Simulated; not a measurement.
# AuSc, PBE: a self-consistent calculation at fixed positions

Program: an electronic-structure code (development build), plane waves with its own PAW datasets. The cell is a known structure type with other elements put in, then strained and with its atoms displaced. It was generated, and needn't be a real material.

## Input

Lengths are in Å, energies in eV and positions fractional. Keys for the starting density, mixing and convergence are left out.

```yaml
crystal:
  lattice:
    - [3.468591, 0.042317, 0.0515]
    - [0.042317, 3.290899, 0.060416]
    - [0.0515, 0.060416, 3.406733]
  atoms:
    - { symbol: Au, position: [0.928599, 0.995182, 0.017387] }
    - { symbol: Sc, position: [0.403052, 0.601686, 0.499814] }
kpoints:
  mp_grid: { grid: [5, 6, 5], shift: [0.0, 0.5, 0.0] }
magnetization:
  spin_polarized: false
scf:
  occupations: { method: fermi_dirac, width: 0.0957 }
  lower_state_search: "off"
hamiltonian:
  pseudopotentials: { kind: paw }
  xc: pbe
basis:
  ecutwfc: 420
```

## Result

- Free energy: -15286.5765 eV per cell, -7643.2882 eV per atom (its zero depends on the PAW datasets)
- Energy extrapolated to zero smearing: -15286.5612 eV per cell
- Valence electrons: 30
- k-points at the start of the run: 75
- Spin: not polarised

Electrons near each atom are the smooth valence density's integral over a sphere (radii in Å: Au 1.40, Sc 1.40). The spheres may overlap, only waves up to 11 Å⁻¹ are summed, and the values aren't ionic charges.

| Atom | Electrons |
|---|---|
| Au 1 | 17.97 |
| Sc 2 | 9.59 |

Long-wave Fourier components of the smooth valence density, as its integral over the cell times exp(-iG·r), in electrons:

| h k l | d, Å | Re | Im |
|---|---|---|---|
| 1 0 0 | 3.467 | 6.07 | 1.65 |
| 0 0 1 | 3.404 | 5.95 | -1.44 |
| 0 1 0 | 3.289 | 7.22 | 4.49 |
| 1 0 1 | 2.465 | 13.2 | 6.13 |
| 1 1 0 | 2.415 | 13.3 | 4.11 |
| 0 1 1 | 2.408 | 13.3 | -3.75 |
| 1 0 -1 | 2.394 | 11.9 | 7.72 |
| 1 -1 0 | 2.357 | 9.76 | 8.33 |
| 0 1 -1 | 2.324 | 12.6 | -1.68 |
| 1 1 1 | 2.014 | 2.39 | 2.66 |
| 1 -1 -1 | 1.943 | 4.44 | -0.43 |
| 1 -1 1 | 1.933 | 4.98 | -1.74 |
| 1 1 -1 | 1.928 | 1.51 | 3.73 |
| 2 0 0 | 1.733 | 4.45 | 7.18 |

This state isn't known to be the ground state.
